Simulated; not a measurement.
# Ni2Hg2, PBE: a self-consistent calculation at fixed positions

Program: an electronic-structure code (development build), plane waves with its own PAW datasets. The cell matches entry 7221237 of the Crystallography Open Database, at 1.026 times its volume per atom.

## Input

Lengths are in Å, energies in eV and positions fractional. Keys for the starting density, mixing and convergence are left out.

```yaml
crystal:
  lattice:
    - [4.256626, 0.0, 0.0]
    - [0.0, 4.256626, 0.0]
    - [0.0, 0.0, 3.167253]
  atoms:
    - { symbol: Ni, position: [0.0, 0.5, 0.5] }
    - { symbol: Ni, position: [0.5, 0.0, 0.5] }
    - { symbol: Hg, position: [0.0, 0.0, 0.0] }
    - { symbol: Hg, position: [0.5, 0.5, 0.0] }
kpoints:
  mp_grid: { grid: [4, 4, 6], shift: [0.5, 0.5, 0.5] }
magnetization:
  spin_polarized: false
scf:
  occupations: { method: fermi_dirac }
  lower_state_search: "off"
hamiltonian:
  pseudopotentials: { kind: paw }
  xc: pbe
basis:
  ecutwfc: 420
```

## Result

- Free energy: -39305.3214 eV per cell, -9826.3304 eV per atom (its zero depends on the PAW datasets)
- Energy extrapolated to zero smearing: -39305.2775 eV per cell
- Valence electrons: 76
- k-points at the start of the run: 9
- Spin: not polarised

Electrons near each atom are the smooth valence density's integral over a sphere (radii in Å: Ni 1.38, Hg 1.40). The spheres may overlap, only waves up to 11 Å⁻¹ are summed, and the values aren't ionic charges.

| Atom | Electrons |
|---|---|
| Ni 1 | 17.73 |
| Ni 2 | 17.73 |
| Hg 3 | 18.90 |
| Hg 4 | 18.90 |

Long-wave Fourier components of the smooth valence density, as its integral over the cell times exp(-iG·r), in electrons:

| h k l | d, Å | Re | Im |
|---|---|---|---|
| 0 0 1 | 3.167 | -1.92 | 0.00 |
| 1 1 0 | 3.010 | -2.30 | 0.00 |
| 1 -1 0 | 3.010 | -2.30 | 0.00 |
| 1 1 1 | 2.182 | 40.1 | 0.00 |
| 1 1 -1 | 2.182 | 40.1 | 0.00 |
| 1 -1 1 | 2.182 | 40.1 | 0.00 |
| 1 -1 -1 | 2.182 | 40.1 | 0.00 |
| 0 2 0 | 2.128 | 39.0 | 0.00 |
| 2 0 0 | 2.128 | 39.0 | 0.00 |
| 0 2 1 | 1.766 | -6.38 | 0.00 |
| 0 2 -1 | 1.766 | -6.38 | 0.00 |
| 2 0 1 | 1.766 | -6.38 | 0.00 |
| 2 0 -1 | 1.766 | -6.38 | 0.00 |
| 0 0 2 | 1.584 | 26.6 | 0.00 |

This state isn't known to be the ground state.
